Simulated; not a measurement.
# Mn8Ge8Y8, a composed functional: a self-consistent calculation at fixed positions

Program: an electronic-structure code (development build), plane waves with its own PAW datasets. The cell is a slab in vacuum. It was generated, and needn't be a real material.

## Input

Lengths are in Å, energies in eV and positions fractional. Keys for the starting density, mixing and convergence are left out.

```yaml
crystal:
  lattice:
    - [8.342874, 0.0, 0.0]
    - [-0.222697, 6.938626, 0.0]
    - [0.0, 0.0, 23.3882054]
  atoms:
    - { symbol: Mn, position: [0.057439, 0.156923, 0.4541963], spin: 4.5 }
    - { symbol: Mn, position: [0.052809, 0.169276, 0.63640365], spin: -4.5 }
    - { symbol: Mn, position: [0.55339, 0.356582, 0.36531463], spin: 4.5 }
    - { symbol: Mn, position: [0.554597, 0.357449, 0.54347012], spin: -4.5 }
    - { symbol: Mn, position: [0.4457, 0.661342, 0.45650968], spin: 4.5 }
    - { symbol: Mn, position: [0.447714, 0.673527, 0.6349214], spin: -4.5 }
    - { symbol: Mn, position: [0.941482, 0.843185, 0.36530085], spin: 4.5 }
    - { symbol: Mn, position: [0.947973, 0.859267, 0.54530686], spin: -4.5 }
    - { symbol: Ge, position: [0.364974, 0.276929, 0.45467569] }
    - { symbol: Ge, position: [0.370621, 0.276952, 0.63342445] }
    - { symbol: Ge, position: [0.869398, 0.229053, 0.36450462] }
    - { symbol: Ge, position: [0.868138, 0.234749, 0.54418094] }
    - { symbol: Ge, position: [0.131982, 0.77764, 0.45473538] }
    - { symbol: Ge, position: [0.128773, 0.783434, 0.63656895] }
    - { symbol: Ge, position: [0.629457, 0.730852, 0.36343105] }
    - { symbol: Ge, position: [0.625319, 0.738668, 0.54551441] }
    - { symbol: "Y", position: [0.683175, 0.031609, 0.45371508] }
    - { symbol: "Y", position: [0.682725, 0.037851, 0.63481487] }
    - { symbol: "Y", position: [0.180088, 0.48429, 0.3639435] }
    - { symbol: "Y", position: [0.178691, 0.486301, 0.54673217] }
    - { symbol: "Y", position: [0.814912, 0.529342, 0.45656386] }
    - { symbol: "Y", position: [0.818378, 0.540211, 0.63284313] }
    - { symbol: "Y", position: [0.317041, 0.978524, 0.36374697] }
    - { symbol: "Y", position: [0.315604, 0.991824, 0.54576237] }
kpoints:
  mp_grid: { grid: [2, 3, 1], shift: [0.5, 0.0, 0.0] }
magnetization:
  spin_polarized: true
scf:
  occupations: { method: fermi_dirac }
hamiltonian:
  pseudopotentials: { kind: paw }
  xc: { exchange: pbe, correlation: pbe }
efield:
  axis: 3
  dipole_correction: true
  amplitude: -0.181
basis:
  ecutwfc: 420
```

## Result

- Free energy: -96340.5032 eV per cell, -4014.1876 eV per atom (its zero depends on the PAW datasets)
- Energy extrapolated to zero smearing: -96340.0824 eV per cell
- Valence electrons: 320
- k-points at the start of the run: 3
- Spin: collinear

Electrons near each atom are the smooth valence density's integral over a sphere (radii in Å: Mn 1.40, Ge 1.40, Y 1.40). The spheres may overlap, only waves up to 11 Å⁻¹ are summed, and the values aren't ionic charges. The spin moments are the program's own, from other spheres that don't overlap.

| Atom | Electrons | Spin moment, μB |
|---|---|---|
| Mn 1 | 14.18 | 3.38 |
| Mn 2 | 13.97 | -3.81 |
| Mn 3 | 14.00 | 3.77 |
| Mn 4 | 14.20 | -3.34 |
| Mn 5 | 14.18 | 3.36 |
| Mn 6 | 13.99 | -3.75 |
| Mn 7 | 14.00 | 3.77 |
| Mn 8 | 14.17 | -3.37 |
| Ge 9 | 13.09 | -0.02 |
| Ge 10 | 12.89 | 0.05 |
| Ge 11 | 12.86 | -0.05 |
| Ge 12 | 13.11 | 0.02 |
| Ge 13 | 13.09 | -0.02 |
| Ge 14 | 12.87 | 0.05 |
| Ge 15 | 12.88 | -0.06 |
| Ge 16 | 13.12 | 0.02 |
| Y 17 | 8.91 | -0.01 |
| Y 18 | 8.84 | 0.14 |
| Y 19 | 8.82 | -0.14 |
| Y 20 | 8.90 | 0.02 |
| Y 21 | 8.90 | -0.02 |
| Y 22 | 8.83 | 0.13 |
| Y 23 | 8.82 | -0.14 |
| Y 24 | 8.92 | 0.02 |

Long-wave Fourier components of the smooth valence density, as the integral over the cell of the density times exp(-iG·r), in electrons:

| h k l | d, Å | Re | Im |
|---|---|---|---|
| 0 0 1 | 23.388 | -257 | -0.03 |
| 0 0 2 | 11.694 | 110 | -0.20 |
| 1 0 0 | 8.339 | 0.02 | -0.11 |
| 1 0 1 | 7.854 | 11.2 | 0.45 |
| 1 0 -1 | 7.854 | -10.8 | -0.17 |
| 0 0 3 | 7.796 | 24.4 | 0.71 |
| 0 1 0 | 6.939 | 0.85 | 0.92 |
| 1 0 2 | 6.789 | -11.1 | -0.27 |
| 1 0 -2 | 6.789 | 9.81 | -0.20 |
| 0 1 1 | 6.652 | -0.25 | 0.87 |
| 0 1 -1 | 6.652 | -0.88 | -1.57 |
| 0 1 2 | 5.967 | -0.37 | -2.11 |
| 0 1 -2 | 5.967 | 0.28 | 0.46 |
| 0 0 4 | 5.847 | -74.9 | -1.00 |

A later search on this cell and these settings reached a state 19 meV per atom lower, so the state above isn't the ground state.
